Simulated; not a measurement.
# Lu2Si2O7, PBEsol: a self-consistent calculation at fixed positions

Program: an electronic-structure code (development build), plane waves with its own PAW datasets. The cell is a slab in vacuum. It was generated, and needn't be a real material.

## Input

Lengths are in Å, energies in eV and positions fractional. Keys for the starting density, mixing and convergence are left out.

```yaml
crystal:
  lattice:
    - [4.770731, 0.0, 0.0]
    - [0.751848, 5.480935, 0.0]
    - [0.0, 0.0, 16.270158]
  atoms:
    - { symbol: Lu, position: [0.032662, 0.249488, 0.064] }
    - { symbol: Lu, position: [0.124547, 0.470053, 0.255685] }
    - { symbol: Si, position: [0.685762, 0.023968, 0.231557] }
    - { symbol: Si, position: [0.454915, 0.719815, 0.083405] }
    - { symbol: O, position: [0.566339, 0.875199, 0.160162] }
    - { symbol: O, position: [0.437838, 0.141759, 0.289906] }
    - { symbol: O, position: [0.694738, 0.612496, 0.037185] }
    - { symbol: O, position: [0.857676, 0.191735, 0.185792] }
    - { symbol: O, position: [0.249799, 0.894034, 0.035066] }
    - { symbol: O, position: [0.270345, 0.490016, 0.134078] }
    - { symbol: O, position: [0.9156, 0.855797, 0.287437] }
kpoints:
  mp_grid: { grid: [4, 4, 1], shift: [0.5, 0.5, 0.0] }
magnetization:
  spin_polarized: false
scf:
  occupations: { method: fermi_dirac, width: 0.114 }
  lower_state_search: "off"
hamiltonian:
  pseudopotentials: { kind: paw }
  xc: pbesol
basis:
  ecutwfc: 420
```

## Result

- Free energy: -34402.3697 eV per cell, -3127.4882 eV per atom (its zero depends on the PAW datasets)
- Energy extrapolated to zero smearing: -34402.3697 eV per cell
- Valence electrons: 100
- k-points at the start of the run: 8
- Spin: not polarised

Electrons near each atom are the smooth valence density's integral over a sphere (radii in Å: Lu 1.40, Si 1.40, O 0.95). The spheres may overlap, only waves up to 11 Å⁻¹ are summed, and the values aren't ionic charges.

| Atom | Electrons |
|---|---|
| Lu 1 | 22.88 |
| Lu 2 | 22.84 |
| Si 3 | 8.34 |
| Si 4 | 8.23 |
| O 5 | 5.99 |
| O 6 | 5.79 |
| O 7 | 5.92 |
| O 8 | 5.91 |
| O 9 | 5.91 |
| O 10 | 5.76 |
| O 11 | 5.76 |

Long-wave Fourier components of the smooth valence density, as its integral over the cell times exp(-iG·r), in electrons:

| h k l | d, Å | Re | Im |
|---|---|---|---|
| 0 0 1 | 16.270 | 43.6 | -69.1 |
| 0 0 2 | 8.135 | -15.7 | -33.6 |
| 0 1 0 | 5.481 | -11.2 | -17.6 |
| 0 0 3 | 5.423 | 9.90 | 0.47 |
| 0 1 1 | 5.194 | -13.4 | 0.33 |
| 0 1 -1 | 5.194 | 9.77 | -21.1 |
| 1 0 0 | 4.726 | 27.6 | -16.0 |
| 0 1 2 | 4.545 | -0.74 | 1.55 |
| 0 1 -2 | 4.545 | 20.0 | -3.18 |
| 1 0 1 | 4.539 | 0.65 | -23.1 |
| 1 0 -1 | 4.539 | 24.8 | 13.5 |
| 1 0 2 | 4.087 | -4.91 | -3.08 |
| 1 0 -2 | 4.087 | 0.20 | 13.6 |
| 0 0 4 | 4.067 | 23.2 | -29.7 |

This state isn't known to be the ground state.
